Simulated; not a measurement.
# NbC2, PBE: a self-consistent calculation at fixed positions

Program: an electronic-structure code (development build), plane waves with its own PAW datasets. The cell is a known structure type with other elements put in, at an estimated volume. It was generated, and needn't be a real material.

## Input

Lengths are in Å, energies in eV and positions fractional. Keys for the starting density, mixing and convergence are left out.

```yaml
crystal:
  lattice:
    - [1.553233, 2.690278, 0.0]
    - [-1.553233, 2.690278, 0.0]
    - [0.0, 0.0, 3.122822]
  atoms:
    - { symbol: Nb, position: [0.0, 0.0, 0.0] }
    - { symbol: C, position: [0.3333, 0.3334, 0.5] }
    - { symbol: C, position: [0.6666, 0.6667, 0.5] }
kpoints:
  mp_grid: { grid: [7, 7, 6], shift: [0.0, 0.0, 0.5] }
magnetization:
  spin_polarized: false
scf:
  occupations: { method: fermi_dirac }
  lower_state_search: "off"
hamiltonian:
  pseudopotentials: { kind: paw }
  xc: pbe
basis:
  ecutwfc: 420
```

## Result

- Free energy: -5050.3682 eV per cell, -1683.4561 eV per atom (its zero depends on the PAW datasets)
- Energy extrapolated to zero smearing: -5050.3464 eV per cell
- Valence electrons: 21
- k-points at the start of the run: 48
- Spin: not polarised

Electrons near each atom are the smooth valence density's integral over a sphere (radii in Å: Nb 1.40, C 1.06). The spheres may overlap, only waves up to 11 Å⁻¹ are summed, and the values aren't ionic charges.

| Atom | Electrons |
|---|---|
| Nb 1 | 11.80 |
| C 2 | 4.00 |
| C 3 | 4.00 |

Long-wave Fourier components of the smooth valence density, as its integral over the cell times exp(-iG·r), in electrons:

| h k l | d, Å | Re | Im |
|---|---|---|---|
| 0 0 1 | 3.123 | 2.35 | 0.00 |
| 0 1 0 | 2.690 | 3.93 | 0.00 |
| 1 0 0 | 2.690 | 3.93 | 0.00 |
| 1 1 0 | 2.690 | 3.94 | 0.00 |
| 0 1 1 | 2.038 | 5.05 | 0.00 |
| 0 1 -1 | 2.038 | 5.05 | 0.00 |
| 1 0 1 | 2.038 | 5.05 | 0.00 |
| 1 0 -1 | 2.038 | 5.05 | 0.00 |
| 1 1 1 | 2.038 | 5.05 | 0.00 |
| 1 1 -1 | 2.038 | 5.05 | 0.00 |
| 0 0 2 | 1.561 | 2.91 | 0.00 |
| 1 -1 0 | 1.553 | 3.12 | 0.00 |
| 1 2 0 | 1.553 | 3.12 | 0.00 |
| 2 1 0 | 1.553 | 3.12 | 0.00 |

This state isn't known to be the ground state.
